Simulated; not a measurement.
# LiCl, PBE: a self-consistent calculation at fixed positions

Program: an electronic-structure code (development build), plane waves with its own PAW datasets. The cell is a known structure type with other elements put in, at an estimated volume. It was generated, and needn't be a real material.

## Input

Lengths are in Å, energies in eV and positions fractional. Keys for the starting density, mixing and convergence are left out.

```yaml
crystal:
  lattice:
    - [0.0, 2.634002, 2.634002]
    - [2.634002, 0.0, 2.634002]
    - [2.634002, 2.634002, 0.0]
  atoms:
    - { symbol: Li, position: [0.0, 0.0, 0.0] }
    - { symbol: Cl, position: [0.5, 0.5, 0.5] }
kpoints:
  mp_grid: { grid: [6, 6, 6], shift: [0.0, 0.0, 0.0] }
magnetization:
  spin_polarized: false
scf:
  occupations: { method: methfessel_paxton, width: 0.033 }
  lower_state_search: "off"
hamiltonian:
  pseudopotentials: { kind: paw }
  xc: pbe
basis:
  ecutwfc: 420
```

## Result

- Free energy: -1287.8191 eV per cell, -643.9096 eV per atom (its zero depends on the PAW datasets)
- Energy extrapolated to zero smearing: -1287.8191 eV per cell
- Valence electrons: 10
- k-points at the start of the run: 16
- Spin: not polarised

Electrons near each atom are the smooth valence density's integral over a sphere (radii in Å: Li 1.40, Cl 1.28). The spheres may overlap, only waves up to 11 Å⁻¹ are summed, and the values aren't ionic charges.

| Atom | Electrons |
|---|---|
| Li 1 | 2.54 |
| Cl 2 | 6.25 |

Long-wave Fourier components of the smooth valence density, as its integral over the cell times exp(-iG·r), in electrons:

| h k l | d, Å | Re | Im |
|---|---|---|---|
| 0 0 1 | 3.042 | -1.80 | 0.00 |
| 0 1 0 | 3.042 | -1.80 | 0.00 |
| 1 0 0 | 3.042 | -1.80 | 0.00 |
| 1 1 1 | 3.042 | -1.80 | 0.00 |
| 0 1 1 | 2.634 | 4.55 | 0.00 |
| 1 0 1 | 2.634 | 4.55 | 0.00 |
| 1 1 0 | 2.634 | 4.55 | 0.00 |
| 0 1 -1 | 1.863 | 2.47 | 0.00 |
| 1 0 -1 | 1.863 | 2.47 | 0.00 |
| 1 1 2 | 1.863 | 2.47 | 0.00 |
| 1 2 1 | 1.863 | 2.47 | 0.00 |
| 1 -1 0 | 1.863 | 2.47 | 0.00 |
| 2 1 1 | 1.863 | 2.47 | 0.00 |
| 0 1 2 | 1.588 | 0.90 | 0.00 |

This state isn't known to be the ground state.
